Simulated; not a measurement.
# FeAlF5, r2SCAN: a self-consistent calculation at fixed positions

Program: an electronic-structure code (development build), plane waves with its own PAW datasets. The cell is strained, with displaced atoms. It was generated, and needn't be a real material.

## Input

Lengths are in Å, energies in eV and positions fractional. Keys for the starting density, mixing and convergence are left out.

```yaml
crystal:
  lattice:
    - [0.003322, 0.019374, 3.624685]
    - [3.78199, -3.125606, 1.79892]
    - [3.790679, 3.139992, -1.791983]
  atoms:
    - { symbol: Fe, position: [0.981599, 0.015934, 0.98268] }
    - { symbol: Al, position: [0.988639, 0.487081, 0.507738] }
    - { symbol: F, position: [0.992676, 0.755831, 0.745237] }
    - { symbol: F, position: [0.971451, 0.260351, 0.250548] }
    - { symbol: F, position: [0.491712, 0.496647, 0.491916] }
    - { symbol: F, position: [0.711185, 0.78851, 0.22428] }
    - { symbol: F, position: [0.28332, 0.211096, 0.774598] }
kpoints:
  mp_grid: { grid: [6, 4, 4], shift: [0.5, 0.0, 0.0] }
magnetization:
  spin_polarized: false
scf:
  occupations: { method: fermi_dirac, width: 0.1186 }
  lower_state_search: "off"
hamiltonian:
  pseudopotentials: { kind: paw }
  xc: r2scan
total_charge: -1
basis:
  ecutwfc: 500
```

## Result

- Free energy: -9072.9143 eV per cell, -1296.1306 eV per atom (its zero depends on the PAW datasets)
- Energy extrapolated to zero smearing: -9072.8229 eV per cell
- Valence electrons: 55
- k-points at the start of the run: 48
- Spin: not polarised

Electrons near each atom are the smooth valence density's integral over a sphere (radii in Å: Fe 1.40, Al 1.40, F 0.96). The spheres may overlap, only waves up to 11 Å⁻¹ are summed, and the values aren't ionic charges.

| Atom | Electrons |
|---|---|
| Fe 1 | 15.79 |
| Al 2 | 4.63 |
| F 3 | 6.82 |
| F 4 | 6.83 |
| F 5 | 6.87 |
| F 6 | 6.79 |
| F 7 | 6.84 |

Long-wave Fourier components of the smooth valence density, as its integral over the cell times exp(-iG·r), in electrons:

| h k l | d, Å | Re | Im |
|---|---|---|---|
| 0 0 1 | 4.845 | 7.83 | 1.21 |
| 0 1 0 | 4.827 | 8.94 | -1.58 |
| 0 1 1 | 3.786 | 19.5 | 1.09 |
| 1 1 0 | 3.272 | 6.41 | 0.33 |
| 1 0 -1 | 3.267 | 4.89 | -0.24 |
| 1 0 0 | 3.154 | 15.3 | 2.38 |
| 0 1 -1 | 3.142 | 18.4 | -3.24 |
| 1 1 -1 | 3.125 | 15.8 | -0.65 |
| 1 1 1 | 2.428 | -5.55 | -0.04 |
| 0 0 2 | 2.423 | -4.06 | 2.36 |
| 1 -1 -1 | 2.419 | -7.01 | -0.28 |
| 0 2 0 | 2.414 | -3.35 | -0.82 |
| 1 0 -2 | 2.411 | -4.96 | -1.62 |
| 1 2 0 | 2.410 | -6.64 | -1.42 |

This state isn't known to be the ground state.
